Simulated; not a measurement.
# PbCo2, BLYP: a self-consistent calculation at fixed positions

Program: an electronic-structure code (development build), plane waves with its own PAW datasets. The cell is a known structure type with other elements put in, then strained and with its atoms displaced. It was generated, and needn't be a real material.

## Input

Lengths are in Å, energies in eV and positions fractional. Keys for the starting density, mixing and convergence are left out.

```yaml
crystal:
  lattice:
    - [-0.045582, 3.232665, 3.240119]
    - [3.079616, -0.00252, 3.197057]
    - [3.137677, 3.247663, -0.060581]
  atoms:
    - { symbol: Pb, position: [0.045115, 0.013173, 0.984893] }
    - { symbol: Co, position: [0.212375, 0.259012, 0.272316] }
    - { symbol: Co, position: [0.701067, 0.705686, 0.706497] }
kpoints:
  mp_grid: { grid: [5, 5, 5], shift: [0.0, 0.5, 0.0] }
magnetization:
  spin_polarized: false
scf:
  occupations: { method: fermi_dirac, width: 0.0228 }
  lower_state_search: "off"
hamiltonian:
  pseudopotentials: { kind: paw }
  xc: blyp
basis:
  ecutwfc: 420
```

## Result

- Free energy: -22199.8710 eV per cell, -7399.9570 eV per atom (its zero depends on the PAW datasets)
- Energy extrapolated to zero smearing: -22199.8629 eV per cell
- Valence electrons: 48
- k-points at the start of the run: 63
- Spin: not polarised

Electrons near each atom are the smooth valence density's integral over a sphere (radii in Å: Pb 1.40, Co 1.39). The spheres may overlap, only waves up to 11 Å⁻¹ are summed, and the values aren't ionic charges.

| Atom | Electrons |
|---|---|
| Pb 1 | 12.23 |
| Co 2 | 16.23 |
| Co 3 | 16.27 |

Long-wave Fourier components of the smooth valence density, as its integral over the cell times exp(-iG·r), in electrons:

| h k l | d, Å | Re | Im |
|---|---|---|---|
| 0 0 1 | 3.753 | 3.37 | 0.48 |
| 1 0 0 | 3.731 | 7.75 | -2.80 |
| 0 1 0 | 3.663 | 4.32 | -1.25 |
| 1 1 1 | 3.659 | 18.5 | 2.37 |
| 1 1 0 | 3.248 | -16.2 | -12.5 |
| 1 0 1 | 3.241 | -16.0 | -9.97 |
| 0 1 1 | 3.130 | -15.7 | -4.13 |
| 0 1 -1 | 2.300 | 26.6 | 0.02 |
| 1 0 -1 | 2.291 | 25.5 | 2.36 |
| 2 1 1 | 2.288 | 19.0 | 9.98 |
| 1 1 2 | 2.256 | 20.1 | 7.62 |
| 1 -1 0 | 2.247 | 25.7 | 2.34 |
| 1 2 1 | 2.218 | 19.6 | 7.57 |
| 1 1 -1 | 1.973 | 3.76 | -1.86 |

This state isn't known to be the ground state.
